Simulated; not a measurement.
# As4Mn4Eu2, PBE +U: a self-consistent calculation at fixed positions

Program: an electronic-structure code (development build), plane waves with its own PAW datasets. The cell is a known structure type with other elements put in, at an estimated volume. It was generated, and needn't be a real material.

## Input

Lengths are in Å, energies in eV and positions fractional. Keys for the starting density, mixing and convergence are left out.

```yaml
crystal:
  lattice:
    - [2.17340092, 3.76444578, 0.0]
    - [-2.17340191, 3.76444578, 7.28588956]
    - [4.34680283, 0.0, 7.28588956]
  atoms:
    - { symbol: As, position: [0.37, 0.2967, 0.9633] }
    - { symbol: As, position: [0.87, 0.7967, 0.4633] }
    - { symbol: As, position: [0.13, 0.2033, 0.5367] }
    - { symbol: As, position: [0.63, 0.7033, 0.0367] }
    - { symbol: Mn, position: [0.19, 0.4767, 0.1433] }
    - { symbol: Mn, position: [0.69, 0.9767, 0.6433] }
    - { symbol: Mn, position: [0.31, 0.0233, 0.3567] }
    - { symbol: Mn, position: [0.81, 0.5233, 0.8567] }
    - { symbol: Eu, position: [0.0, 0.0, 0.0] }
    - { symbol: Eu, position: [0.5, 0.5, 0.5] }
kpoints:
  mp_grid: { grid: [4, 3, 3], shift: [0.0, 0.5, 0.5] }
magnetization:
  spin_polarized: true
scf:
  occupations: { method: fermi_dirac }
hamiltonian:
  pseudopotentials: { kind: paw }
  xc: pbe
  hubbard:
    projectors: all-electron-ortho-atomic
    sites:
      - { species: Eu, l: f, u_eff: 6.65 }
      - { species: Mn, l: d, u_eff: 2.61 }
basis:
  ecutwfc: 420
```

## Result

- Free energy: -52554.5124 eV per cell, -5255.4512 eV per atom (its zero depends on the PAW datasets)
- Energy extrapolated to zero smearing: -52554.5109 eV per cell
- Valence electrons: 154
- k-points at the start of the run: 19 (the crystal's symmetry wasn't imposed)
- Spin: collinear
- Total spin moment of the cell: about 14.0 μB

Electrons near each atom are the smooth valence density's integral over a sphere (radii in Å: As 1.40, Mn 1.40, Eu 1.40). The spheres may overlap, only waves up to 11 Å⁻¹ are summed, and the values aren't ionic charges. The spin moments are the program's own, from other spheres that don't overlap.

| Atom | Electrons | Spin moment, μB |
|---|---|---|
| As 1 | 14.22 | -0.02 |
| As 2 | 14.22 | -0.03 |
| As 3 | 14.22 | -0.02 |
| As 4 | 14.22 | -0.03 |
| Mn 5 | 13.96 | 4.24 |
| Mn 6 | 13.96 | -4.26 |
| Mn 7 | 13.96 | 4.24 |
| Mn 8 | 13.96 | -4.26 |
| Eu 9 | 14.86 | 6.92 |
| Eu 10 | 14.86 | 6.92 |

Long-wave Fourier components of the smooth valence density, as its integral over the cell times exp(-iG·r), in electrons:

| h k l | d, Å | Re | Im |
|---|---|---|---|
| 0 1 1 | 7.286 | -13.8 | 0.00 |
| 1 1 0 | 3.764 | -23.0 | 0.00 |
| 0 1 -1 | 3.764 | -23.1 | 0.00 |
| 1 0 1 | 3.764 | -23.0 | 0.00 |
| 0 2 2 | 3.643 | -19.5 | 0.00 |
| 1 0 -1 | 3.344 | 27.1 | 0.00 |
| 1 2 1 | 3.344 | 50.2 | 0.00 |
| 0 0 2 | 3.344 | 50.2 | 0.00 |
| 0 2 0 | 3.344 | 27.2 | 0.00 |
| 1 -1 0 | 3.344 | 50.2 | 0.00 |
| 1 1 2 | 3.344 | 27.1 | 0.00 |
| 1 -1 -2 | 2.618 | 5.53 | 0.00 |
| 1 3 2 | 2.618 | 62.8 | 0.00 |
| 0 3 1 | 2.618 | 5.55 | 0.00 |

A later search on this cell and these settings reached a lower state, so the state above isn't the ground state.
